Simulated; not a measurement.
# BRh3Pr, a composed functional: a self-consistent calculation at fixed positions

Program: an electronic-structure code (development build), plane waves with its own PAW datasets. The cell is a known structure type with other elements put in, at an estimated volume. It was generated, and needn't be a real material.

## Input

Lengths are in Å, energies in eV and positions fractional. Keys for the starting density, mixing and convergence are left out.

```yaml
crystal:
  lattice:
    - [4.31346867, 0.0, 0.0]
    - [0.0, 4.31346867, 0.0]
    - [0.0, 0.0, 4.31346867]
  atoms:
    - { symbol: B, position: [0.5, 0.5, 0.5] }
    - { symbol: Rh, position: [0.0, 0.5, 0.5] }
    - { symbol: Rh, position: [0.5, 0.0, 0.5] }
    - { symbol: Rh, position: [0.5, 0.5, 0.0] }
    - { symbol: Pr, position: [0.0, 0.0, 0.0] }
kpoints:
  mp_grid: { grid: [4, 4, 4], shift: [0.0, 0.0, 0.0] }
magnetization:
  spin_polarized: false
scf:
  occupations: { method: fermi_dirac, width: 0.0652 }
  lower_state_search: "off"
hamiltonian:
  pseudopotentials: { kind: paw }
  xc:
    exchange: { pbe: { weight: 1.0, kappa: 0.503, mu: 0.1421 } }
    correlation: { pbe: { weight: 1.0, beta: 0.0412 } }
basis:
  ecutwfc: 420
```

## Result

- Free energy: -26071.8843 eV per cell, -5214.3769 eV per atom (its zero depends on the PAW datasets)
- Energy extrapolated to zero smearing: -26071.7476 eV per cell
- Valence electrons: 67
- k-points at the start of the run: 10
- Spin: not polarised

Electrons near each atom are the smooth valence density's integral over a sphere (radii in Å: B 1.15, Rh 1.40, Pr 1.40). The spheres may overlap, only waves up to 11 Å⁻¹ are summed, and the values aren't ionic charges.

| Atom | Electrons |
|---|---|
| B 1 | 3.13 |
| Rh 2 | 16.32 |
| Rh 3 | 16.32 |
| Rh 4 | 16.32 |
| Pr 5 | 10.45 |

Long-wave Fourier components of the smooth valence density, as its integral over the cell times exp(-iG·r), in electrons:

| h k l | d, Å | Re | Im |
|---|---|---|---|
| 0 0 1 | 4.314 | -7.14 | 0.00 |
| 0 1 0 | 4.314 | -7.14 | 0.00 |
| 1 0 0 | 4.314 | -7.14 | 0.00 |
| 0 1 1 | 3.050 | -3.84 | 0.00 |
| 0 1 -1 | 3.050 | -3.84 | 0.00 |
| 1 0 1 | 3.050 | -3.84 | 0.00 |
| 1 0 -1 | 3.050 | -3.84 | 0.00 |
| 1 1 0 | 3.050 | -3.84 | 0.00 |
| 1 -1 0 | 3.050 | -3.84 | 0.00 |
| 1 1 1 | 2.490 | 29.8 | 0.00 |
| 1 1 -1 | 2.490 | 29.8 | 0.00 |
| 1 -1 1 | 2.490 | 29.8 | 0.00 |
| 1 -1 -1 | 2.490 | 29.8 | 0.00 |
| 0 0 2 | 2.157 | 25.8 | 0.00 |

This state isn't known to be the ground state.
